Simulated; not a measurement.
# Au2Ag2Te8, PBE: a self-consistent calculation at fixed positions

Program: an electronic-structure code (development build), plane waves with its own PAW datasets. The cell matches entry 1509207 of the Crystallography Open Database, at 0.986 times its volume per atom.

## Input

Lengths are in Å, energies in eV and positions fractional. Keys for the starting density, mixing and convergence are left out.

```yaml
crystal:
  lattice:
    - [-3.062684, 0.0, 8.273695]
    - [0.0, 4.457165, 0.0]
    - [-8.908358, 0.0, 0.0]
  atoms:
    - { symbol: Au, position: [0.0, 0.0, 0.0] }
    - { symbol: Au, position: [0.5, 0.0, 0.5] }
    - { symbol: Ag, position: [0.25, 0.5182, 0.25] }
    - { symbol: Ag, position: [0.75, 0.4818, 0.75] }
    - { symbol: Te, position: [0.0003, 0.0278, 0.7011] }
    - { symbol: Te, position: [0.4997, 0.0278, 0.7989] }
    - { symbol: Te, position: [0.9997, 0.9722, 0.2989] }
    - { symbol: Te, position: [0.5003, 0.9722, 0.2011] }
    - { symbol: Te, position: [0.2366, 0.4045, 0.9545] }
    - { symbol: Te, position: [0.2634, 0.4045, 0.5455] }
    - { symbol: Te, position: [0.7634, 0.5955, 0.0455] }
    - { symbol: Te, position: [0.7366, 0.5955, 0.4545] }
kpoints:
  mp_grid: { grid: [2, 4, 2], shift: [0.0, 0.5, 0.5] }
magnetization:
  spin_polarized: false
scf:
  occupations: { method: fermi_dirac }
  lower_state_search: "off"
hamiltonian:
  pseudopotentials: { kind: paw }
  xc: pbe
basis:
  ecutwfc: 420
```

## Result

- Free energy: -97320.0870 eV per cell, -8110.0072 eV per atom (its zero depends on the PAW datasets)
- Energy extrapolated to zero smearing: -97320.0652 eV per cell
- Valence electrons: 204
- k-points at the start of the run: 4
- Spin: not polarised

Electrons near each atom are the smooth valence density's integral over a sphere (radii in Å: Au 1.40, Ag 1.40, Te 1.40). The spheres may overlap, only waves up to 11 Å⁻¹ are summed, and the values aren't ionic charges.

| Atom | Electrons |
|---|---|
| Au 1 | 17.95 |
| Au 2 | 17.95 |
| Ag 3 | 18.08 |
| Ag 4 | 18.08 |
| Te 5 | 14.07 |
| Te 6 | 14.07 |
| Te 7 | 14.07 |
| Te 8 | 14.07 |
| Te 9 | 14.09 |
| Te 10 | 14.09 |
| Te 11 | 14.09 |
| Te 12 | 14.09 |

Long-wave Fourier components of the smooth valence density, as its integral over the cell times exp(-iG·r), in electrons:

| h k l | d, Å | Re | Im |
|---|---|---|---|
| 1 0 1 | 7.276 | 3.03 | 0.00 |
| 1 0 -1 | 5.065 | 38.0 | 0.00 |
| 0 1 0 | 4.457 | 6.81 | 0.00 |
| 0 0 2 | 4.177 | -0.20 | 0.00 |
| 2 0 0 | 4.137 | -0.65 | 0.00 |
| 0 1 1 | 3.933 | 18.1 | 0.00 |
| 0 1 -1 | 3.933 | -18.1 | 0.00 |
| 1 1 0 | 3.924 | -22.0 | 0.00 |
| 1 -1 0 | 3.924 | 22.0 | 0.00 |
| 1 1 1 | 3.801 | 30.1 | 0.00 |
| 1 -1 1 | 3.801 | 30.1 | 0.00 |
| 2 0 2 | 3.638 | -12.0 | 0.00 |
| 1 1 -1 | 3.346 | -6.89 | 0.00 |
| 1 -1 -1 | 3.346 | -6.89 | 0.00 |

This state isn't known to be the ground state.
